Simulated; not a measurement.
# Y3Sb2, PBEsol: a self-consistent calculation at fixed positions

Program: an electronic-structure code (development build), plane waves with its own PAW datasets. The cell is a known structure type with other elements put in, then strained and with its atoms displaced. It was generated, and needn't be a real material.

## Input

Lengths are in Å, energies in eV and positions fractional. Keys for the starting density, mixing and convergence are left out.

```yaml
crystal:
  lattice:
    - [5.661073, 0.060932, -0.009489]
    - [-2.777768, 4.974368, -0.043806]
    - [-2.822767, 1.579798, 5.878616]
  atoms:
    - { symbol: "Y", position: [0.061451, 0.028675, 0.057983] }
    - { symbol: "Y", position: [0.455909, 0.639995, 0.235251] }
    - { symbol: "Y", position: [0.614563, 0.464545, 0.826298] }
    - { symbol: Sb, position: [0.780624, 0.127323, 0.386114] }
    - { symbol: Sb, position: [0.245794, 0.78134, 0.660199] }
kpoints:
  mp_grid: { grid: [4, 4, 3], shift: [0.0, 0.0, 0.5] }
magnetization:
  spin_polarized: false
scf:
  occupations: { method: methfessel_paxton, width: 0.2054 }
  lower_state_search: "off"
hamiltonian:
  pseudopotentials: { kind: paw }
  xc: pbesol
basis:
  ecutwfc: 420
```

## Result

- Free energy: -24202.0477 eV per cell, -4840.4095 eV per atom (its zero depends on the PAW datasets)
- Energy extrapolated to zero smearing: -24202.0459 eV per cell
- Valence electrons: 63
- k-points at the start of the run: 26
- Spin: not polarised

Electrons near each atom are the smooth valence density's integral over a sphere (radii in Å: Y 1.40, Sb 1.40). The spheres may overlap, only waves up to 11 Å⁻¹ are summed, and the values aren't ionic charges.

| Atom | Electrons |
|---|---|
| Y 1 | 8.78 |
| Y 2 | 8.87 |
| Y 3 | 8.81 |
| Sb 4 | 13.06 |
| Sb 5 | 13.01 |

Long-wave Fourier components of the smooth valence density, as its integral over the cell times exp(-iG·r), in electrons:

| h k l | d, Å | Re | Im |
|---|---|---|---|
| 0 0 1 | 5.889 | -3.58 | -1.67 |
| 0 1 0 | 4.839 | 5.69 | 6.14 |
| 1 0 0 | 4.771 | -3.58 | -0.12 |
| 1 -1 -1 | 4.698 | 0.13 | -2.59 |
| 1 0 -1 | 4.356 | -8.56 | -1.44 |
| 0 1 1 | 4.317 | -12.5 | -8.75 |
| 1 -1 0 | 4.286 | -3.33 | 6.10 |
| 0 1 -1 | 3.344 | 3.55 | 5.32 |
| 1 0 1 | 3.282 | 9.48 | -3.61 |
| 1 -1 -2 | 3.264 | 8.88 | -2.99 |
| 0 0 2 | 2.945 | -6.56 | 0.48 |
| 1 1 0 | 2.901 | 28.2 | -4.64 |
| 1 0 -2 | 2.897 | 30.8 | 6.74 |
| 1 -1 1 | 2.872 | 28.1 | -11.7 |

This state isn't known to be the ground state.
